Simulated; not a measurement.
# RuLaO2, r2SCAN +U: a self-consistent calculation at fixed positions

Program: an electronic-structure code (development build), plane waves with its own PAW datasets. The cell is a known structure type with other elements put in, at an estimated volume. It was generated, and needn't be a real material.

## Input

Lengths are in Å, energies in eV and positions fractional. Keys for the starting density, mixing and convergence are left out.

```yaml
crystal:
  lattice:
    - [1.61299024, 2.79378063, 0.0]
    - [-1.61299024, 2.79378063, 0.0]
    - [0.0, -1.86251674, 5.87571287]
  atoms:
    - { symbol: Ru, position: [0.5, 0.5, 0.5] }
    - { symbol: La, position: [0.0, 0.0, 0.0] }
    - { symbol: O, position: [0.235, 0.235, 0.705] }
    - { symbol: O, position: [0.765, 0.765, 0.295] }
kpoints:
  mp_grid: { grid: [6, 6, 3], shift: [0.5, 0.5, 0.5] }
magnetization:
  spin_polarized: false
scf:
  occupations: { method: fermi_dirac }
  lower_state_search: "off"
hamiltonian:
  pseudopotentials: { kind: paw }
  xc: r2scan
  hubbard:
    projectors: all-electron-ortho-atomic
    sites: [{ species: Ru, l: d, u_eff: 1.18 }]
basis:
  ecutwfc: 500
```

## Result

- Free energy: -13292.5453 eV per cell, -3323.1363 eV per atom (its zero depends on the PAW datasets)
- Energy extrapolated to zero smearing: -13292.5219 eV per cell
- Valence electrons: 39
- k-points at the start of the run: 33
- Spin: not polarised

Electrons near each atom are the smooth valence density's integral over a sphere (radii in Å: Ru 1.40, La 1.40, O 0.95). The spheres may overlap, only waves up to 11 Å⁻¹ are summed, and the values aren't ionic charges.

| Atom | Electrons |
|---|---|
| Ru 1 | 14.98 |
| La 2 | 8.47 |
| O 3 | 5.70 |
| O 4 | 5.70 |

Eigenvalues of the Hubbard occupation matrices (for one spin):

- Ru 1 4d: 0.26 0.26 0.94 0.97 0.97

Long-wave Fourier components of the smooth valence density, as its integral over the cell times exp(-iG·r), in electrons:

| h k l | d, Å | Re | Im |
|---|---|---|---|
| 0 0 1 | 5.876 | -8.75 | 0.00 |
| 0 0 2 | 2.938 | 5.92 | 0.00 |
| 0 1 0 | 2.759 | -4.73 | 0.00 |
| 1 1 -1 | 2.759 | -4.73 | 0.00 |
| 1 0 0 | 2.759 | -4.73 | 0.00 |
| 0 1 -1 | 2.663 | 3.70 | 0.00 |
| 1 1 0 | 2.663 | 3.70 | 0.00 |
| 1 0 -1 | 2.663 | 3.70 | 0.00 |
| 0 1 1 | 2.360 | 16.6 | 0.00 |
| 1 1 -2 | 2.360 | 16.6 | 0.00 |
| 1 0 1 | 2.360 | 16.6 | 0.00 |
| 0 1 -2 | 2.190 | -1.80 | 0.00 |
| 1 0 -2 | 2.190 | -1.80 | 0.00 |
| 1 1 1 | 2.190 | -1.80 | 0.00 |

This state isn't known to be the ground state.
